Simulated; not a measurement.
# FAl, PBE: a self-consistent calculation at fixed positions

Program: an electronic-structure code (development build), plane waves with its own PAW datasets. The cell is a known structure type with other elements put in, then strained and with its atoms displaced. It was generated, and needn't be a real material.

## Input

Lengths are in Å, energies in eV and positions fractional. Keys for the starting density, mixing and convergence are left out.

```yaml
crystal:
  lattice:
    - [2.893469, 0.053306, 0.017539]
    - [0.053306, 2.917076, 0.019619]
    - [0.017539, 0.019619, 2.917843]
  atoms:
    - { symbol: F, position: [0.989664, 0.013179, 0.973248] }
    - { symbol: Al, position: [0.465306, 0.47377, 0.530693] }
kpoints:
  mp_grid: { grid: [6, 6, 6], shift: [0.0, 0.0, 0.5] }
magnetization:
  spin_polarized: false
scf:
  occupations: { method: fermi_dirac }
  lower_state_search: "off"
hamiltonian:
  pseudopotentials: { kind: paw }
  xc: pbe
basis:
  ecutwfc: 420
```

## Result

- Free energy: -1344.9182 eV per cell, -672.4591 eV per atom (its zero depends on the PAW datasets)
- Energy extrapolated to zero smearing: -1344.9145 eV per cell
- Valence electrons: 10
- k-points at the start of the run: 108
- Spin: not polarised

Electrons near each atom are the smooth valence density's integral over a sphere (radii in Å: F 0.96, Al 1.40). The spheres may overlap, only waves up to 11 Å⁻¹ are summed, and the values aren't ionic charges.

| Atom | Electrons |
|---|---|
| F 1 | 6.68 |
| Al 2 | 1.89 |

Long-wave Fourier components of the smooth valence density, as the integral over the cell of the density times exp(-iG·r), in electrons:

| h k l | d, Å | Re | Im |
|---|---|---|---|
| 0 0 1 | 2.917 | 4.86 | 0.91 |
| 0 1 0 | 2.915 | 4.91 | -0.47 |
| 1 0 0 | 2.892 | 4.92 | 0.29 |
| 1 1 0 | 2.092 | 4.13 | -0.13 |
| 0 1 1 | 2.076 | 4.08 | 0.36 |
| 1 0 1 | 2.066 | 3.95 | 0.97 |
| 0 1 -1 | 2.049 | 3.90 | -1.09 |
| 1 0 -1 | 2.042 | 3.99 | -0.49 |
| 1 -1 0 | 2.017 | 3.91 | 0.59 |
| 1 1 1 | 1.714 | 3.35 | 0.51 |
| 1 1 -1 | 1.686 | 3.23 | -0.51 |
| 1 -1 -1 | 1.660 | 3.22 | -0.03 |
| 1 -1 1 | 1.658 | 3.07 | 0.94 |
| 0 0 2 | 1.459 | 2.29 | 0.86 |

This state isn't known to be the ground state.
